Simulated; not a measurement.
# Er2Tb6, PBE: a self-consistent calculation at fixed positions

Program: an electronic-structure code (development build), plane waves with its own PAW datasets. The cell is a known structure type with other elements put in, at an estimated volume. It was generated, and needn't be a real material.

## Input

Lengths are in Å, energies in eV and positions fractional. Keys for the starting density, mixing and convergence are left out.

```yaml
crystal:
  lattice:
    - [5.90602731, 0.0, 0.0]
    - [0.0, 5.90602731, 0.0]
    - [0.0, 0.0, 5.90602731]
  atoms:
    - { symbol: Er, position: [0.0, 0.0, 0.0] }
    - { symbol: Er, position: [0.5, 0.5, 0.5] }
    - { symbol: Tb, position: [0.25, 0.0, 0.5] }
    - { symbol: Tb, position: [0.5, 0.75, 0.0] }
    - { symbol: Tb, position: [0.75, 0.0, 0.5] }
    - { symbol: Tb, position: [0.5, 0.25, 0.0] }
    - { symbol: Tb, position: [0.0, 0.5, 0.75] }
    - { symbol: Tb, position: [0.0, 0.5, 0.25] }
kpoints:
  mp_grid: { grid: [3, 3, 3], shift: [0.0, 0.0, 0.0] }
magnetization:
  spin_polarized: true
scf:
  occupations: { method: fermi_dirac, width: 0.0251 }
hamiltonian:
  pseudopotentials: { kind: paw }
  xc: pbe
basis:
  ecutwfc: 420
```

## Result

- Free energy: -83833.8524 eV per cell, -10479.2315 eV per atom (its zero depends on the PAW datasets)
- Energy extrapolated to zero smearing: -83833.8175 eV per cell
- Valence electrons: 158
- k-points at the start of the run: 14 (the crystal's symmetry wasn't imposed)
- Spin: collinear
- Total spin moment of the cell: about -4.2 μB

Electrons near each atom are the smooth valence density's integral over a sphere (radii in Å: Er 1.40, Tb 1.40). The spheres may overlap, only waves up to 11 Å⁻¹ are summed, and the values aren't ionic charges. The spin moments are the program's own, from other spheres that don't overlap.

| Atom | Electrons | Spin moment, μB |
|---|---|---|
| Er 1 | 20.15 | -2.51 |
| Er 2 | 20.15 | -2.51 |
| Tb 3 | 16.97 | -5.91 |
| Tb 4 | 16.97 | -5.91 |
| Tb 5 | 16.98 | 6.02 |
| Tb 6 | 16.98 | 6.02 |
| Tb 7 | 16.98 | 6.02 |
| Tb 8 | 16.97 | -5.91 |

Long-wave Fourier components of the smooth valence density, as its integral over the cell times exp(-iG·r), in electrons:

| h k l | d, Å | Re | Im |
|---|---|---|---|
| 0 1 1 | 4.176 | 5.98 | 0.00 |
| 0 1 -1 | 4.176 | 6.01 | 0.00 |
| 1 0 1 | 4.176 | 6.01 | 0.00 |
| 1 0 -1 | 4.176 | 5.98 | 0.00 |
| 1 1 0 | 4.176 | 5.98 | 0.00 |
| 1 -1 0 | 4.176 | 6.01 | 0.00 |
| 0 0 2 | 2.953 | 51.6 | 0.00 |
| 0 2 0 | 2.953 | 51.6 | 0.00 |
| 2 0 0 | 2.953 | 51.6 | 0.00 |
| 0 1 2 | 2.641 | 41.2 | -0.01 |
| 0 1 -2 | 2.641 | 41.3 | 0.00 |
| 0 2 1 | 2.641 | -41.2 | 0.01 |
| 0 2 -1 | 2.641 | -41.3 | 0.00 |
| 1 0 2 | 2.641 | -41.3 | 0.00 |

This state isn't known to be the ground state. An open f shell has many self-consistent states, and a run often ends in a higher one.
